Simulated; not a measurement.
# NdN, a composed functional: a self-consistent calculation at fixed positions

Program: an electronic-structure code (development build), plane waves with its own PAW datasets. The cell is a known structure type with other elements put in, at an estimated volume. It was generated, and needn't be a real material.

## Input

Lengths are in Å, energies in eV and positions fractional. Keys for the starting density, mixing and convergence are left out.

```yaml
crystal:
  lattice:
    - [0.0, 2.52393, 2.52393]
    - [2.52393, 0.0, 2.52393]
    - [2.52393, 2.52393, 0.0]
  atoms:
    - { symbol: Nd, position: [0.0, 0.0, 0.0], spin: 3.0 }
    - { symbol: "N", position: [0.5, 0.5, 0.5] }
kpoints:
  mp_grid: { grid: [4, 4, 4], shift: [0, 0, 0] }
magnetization:
  spin_polarized: true
scf:
  occupations: { method: fermi_dirac }
hamiltonian:
  pseudopotentials: { kind: paw }
  xc:
    exchange: hjs_pbesol
    correlation: pbesol
    exx: { coeff: 0.307, omega: 0.155 }
basis:
  ecutwfc: 420
```

## Result

The hybrid ran on the mesh above. Its free energy and density were then corrected to a 6×6×6 mesh, by adding the change that a PBEsol run showed between the two meshes.

- Free energy: -7653.8205 eV per cell, -3826.9103 eV per atom (its zero depends on the PAW datasets)
- Valence electrons: 19
- Spin: collinear
- Total spin moment of the cell: about 3.0 μB

Electrons near each atom are the smooth valence density's integral over a sphere (radii in Å: Nd 1.40, N 1.02). The spheres may overlap, only waves up to 11 Å⁻¹ are summed, and the values aren't ionic charges. The spin moments are the program's own, from other spheres that don't overlap.

| Atom | Electrons | Spin moment, μB |
|---|---|---|
| Nd 1 | 11.57 | 2.94 |
| N 2 | 4.84 | -0.13 |

Long-wave Fourier components of the smooth valence density, as its integral over the cell times exp(-iG·r), in electrons:

| h k l | d, Å | Re | Im |
|---|---|---|---|
| 0 0 1 | 2.914 | 2.85 | 0.00 |
| 0 1 0 | 2.914 | 2.85 | 0.00 |
| 1 0 0 | 2.914 | 2.85 | 0.00 |
| 1 1 1 | 2.914 | 2.85 | 0.00 |
| 0 1 1 | 2.524 | 8.10 | 0.00 |
| 1 0 1 | 2.524 | 8.10 | 0.00 |
| 1 1 0 | 2.524 | 8.10 | 0.00 |
| 0 1 -1 | 1.785 | 3.76 | 0.00 |
| 1 0 -1 | 1.785 | 3.76 | 0.00 |
| 1 1 2 | 1.785 | 3.76 | 0.00 |
| 1 2 1 | 1.785 | 3.76 | 0.00 |
| 1 -1 0 | 1.785 | 3.76 | 0.00 |
| 2 1 1 | 1.785 | 3.76 | 0.00 |
| 0 1 2 | 1.522 | 0.13 | 0.00 |

This state isn't known to be the ground state. An open f shell has many self-consistent states, and a run often ends in a higher one.
